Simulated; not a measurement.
# NbCrF6, PBE +U: a self-consistent calculation at fixed positions

Program: an electronic-structure code (development build), plane waves with its own PAW datasets. The cell is strained, with displaced atoms. It was generated, and needn't be a real material.

## Input

Lengths are in Å, energies in eV and positions fractional. Keys for the starting density, mixing and convergence are left out.

```yaml
crystal:
  lattice:
    - [-0.059093, 5.543173, 0.180083]
    - [5.439421, -0.059093, 0.16849]
    - [2.561627, 2.604659, -4.223986]
  atoms:
    - { symbol: Nb, position: [0.001125, 0.013828, 0.985001] }
    - { symbol: Cr, position: [0.483635, 0.511144, 0.01042] }
    - { symbol: F, position: [0.214311, 0.23558, 0.00304] }
    - { symbol: F, position: [0.277579, 0.751102, 0.980228] }
    - { symbol: F, position: [0.749212, 0.746749, 0.986344] }
    - { symbol: F, position: [0.748463, 0.238124, 0.002206] }
    - { symbol: F, position: [0.22536, 0.191453, 0.551306] }
    - { symbol: F, position: [0.782314, 0.769777, 0.458938] }
kpoints:
  mp_grid: { grid: [4, 4, 4], shift: [0.5, 0.0, 0.0] }
magnetization:
  spin_polarized: true
scf:
  occupations: { method: fermi_dirac }
hamiltonian:
  pseudopotentials: { kind: paw }
  xc: pbe
  hubbard:
    projectors: all-electron-ortho-atomic
    sites:
      - { species: Cr, l: d, u_eff: 5.9 }
      - { species: Nb, l: d, u_eff: 1.35 }
basis:
  ecutwfc: 420
```

## Result

- Free energy: -12780.7630 eV per cell, -1597.5954 eV per atom (its zero depends on the PAW datasets)
- Energy extrapolated to zero smearing: -12780.7583 eV per cell
- Valence electrons: 69
- k-points at the start of the run: 32
- Spin: collinear
- Total spin moment of the cell: about 3.0 μB

Electrons near each atom are the smooth valence density's integral over a sphere (radii in Å: Nb 1.40, Cr 1.40, F 0.96). The spheres may overlap, only waves up to 11 Å⁻¹ are summed, and the values aren't ionic charges. The spin moments are the program's own, from other spheres that don't overlap.

| Atom | Electrons | Spin moment, μB |
|---|---|---|
| Nb 1 | 12.41 | -0.35 |
| Cr 2 | 13.77 | 2.81 |
| F 3 | 6.88 | 0.00 |
| F 4 | 6.83 | 0.01 |
| F 5 | 6.82 | 0.01 |
| F 6 | 6.80 | -0.04 |
| F 7 | 6.76 | -0.02 |
| F 8 | 6.70 | -0.01 |

Long-wave Fourier components of the smooth valence density, as its integral over the cell times exp(-iG·r), in electrons:

| h k l | d, Å | Re | Im |
|---|---|---|---|
| 1 0 0 | 4.823 | 0.56 | -0.94 |
| 0 1 0 | 4.749 | 2.05 | 0.56 |
| 1 0 1 | 4.549 | -0.32 | 0.39 |
| 0 1 1 | 4.496 | -2.05 | 1.61 |
| 0 0 1 | 4.385 | 32.8 | 1.61 |
| 1 -1 0 | 3.924 | 30.9 | 2.86 |
| 1 1 1 | 3.830 | 31.2 | -1.94 |
| 1 1 0 | 3.019 | 6.28 | -3.71 |
| 1 -1 -1 | 2.927 | 4.96 | 5.43 |
| 1 -1 1 | 2.922 | 5.37 | 5.59 |
| 2 0 1 | 2.767 | 4.98 | -0.65 |
| 1 1 2 | 2.767 | 4.75 | -2.48 |
| 0 2 1 | 2.716 | 4.00 | -2.99 |
| 1 0 -1 | 2.657 | -7.28 | -1.72 |

This state isn't known to be the ground state.
